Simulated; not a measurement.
# Fe4B4Gd2, PBE: a self-consistent calculation at fixed positions

Program: an electronic-structure code (development build), plane waves with its own PAW datasets. The cell is disordered. It was generated, and needn't be a real material.

## Input

Lengths are in Å, energies in eV and positions fractional. Keys for the starting density, mixing and convergence are left out.

```yaml
crystal:
  lattice:
    - [4.955211, -1.054877, -1.802177]
    - [-0.076817, 5.893554, 0.224521]
    - [-0.01071, 0.293826, 4.36152]
  atoms:
    - { symbol: Fe, position: [0.199898, 0.298089, 0.051023] }
    - { symbol: Fe, position: [0.167361, 0.884846, 0.965645] }
    - { symbol: Fe, position: [0.138995, 0.154391, 0.541279] }
    - { symbol: Fe, position: [0.5862, 0.353335, 0.902888] }
    - { symbol: B, position: [0.630217, 0.470491, 0.34811] }
    - { symbol: B, position: [0.834875, 0.088374, 0.061906] }
    - { symbol: B, position: [0.795695, 0.758997, 0.403905] }
    - { symbol: B, position: [0.407815, 0.641695, 0.093593] }
    - { symbol: Gd, position: [0.202764, 0.617496, 0.511139] }
    - { symbol: Gd, position: [0.604899, 0.067146, 0.474274] }
kpoints:
  mp_grid: { grid: [4, 3, 5], shift: [0.0, 0.5, 0.5] }
magnetization:
  spin_polarized: false
scf:
  occupations: { method: fermi_dirac }
  lower_state_search: "off"
hamiltonian:
  pseudopotentials: { kind: paw }
  xc: pbe
basis:
  ecutwfc: 420
```

## Result

- Free energy: -37191.4669 eV per cell, -3719.1467 eV per atom (its zero depends on the PAW datasets)
- Energy extrapolated to zero smearing: -37190.7359 eV per cell
- Valence electrons: 112
- k-points at the start of the run: 31
- Spin: not polarised

Electrons near each atom are the smooth valence density's integral over a sphere (radii in Å: Fe 1.40, B 1.15, Gd 1.40). The spheres may overlap, only waves up to 11 Å⁻¹ are summed, and the values aren't ionic charges.

| Atom | Electrons |
|---|---|
| Fe 1 | 16.33 |
| Fe 2 | 15.92 |
| Fe 3 | 16.13 |
| Fe 4 | 15.97 |
| B 5 | 3.13 |
| B 6 | 2.74 |
| B 7 | 2.77 |
| B 8 | 3.11 |
| Gd 9 | 16.27 |
| Gd 10 | 16.35 |

Long-wave Fourier components of the smooth valence density, as its integral over the cell times exp(-iG·r), in electrons:

| h k l | d, Å | Re | Im |
|---|---|---|---|
| 0 1 0 | 5.750 | 6.87 | -21.2 |
| 1 0 0 | 4.938 | -0.56 | -29.4 |
| 1 -1 0 | 4.176 | 1.61 | -5.54 |
| 0 0 1 | 4.093 | -1.83 | 3.82 |
| 1 0 -1 | 3.853 | -2.56 | -3.98 |
| 1 -1 -1 | 3.511 | 4.28 | -20.6 |
| 1 1 0 | 3.427 | 9.79 | 9.49 |
| 0 1 1 | 3.384 | -5.33 | -5.70 |
| 0 1 -1 | 3.288 | -10.1 | -4.86 |
| 1 1 -1 | 2.960 | 12.8 | -18.7 |
| 0 2 0 | 2.875 | -6.99 | -1.82 |
| 1 0 1 | 2.732 | -0.74 | -5.20 |
| 1 -2 0 | 2.730 | -4.67 | 17.3 |
| 1 -1 1 | 2.557 | 21.9 | -17.7 |

This state isn't known to be the ground state.
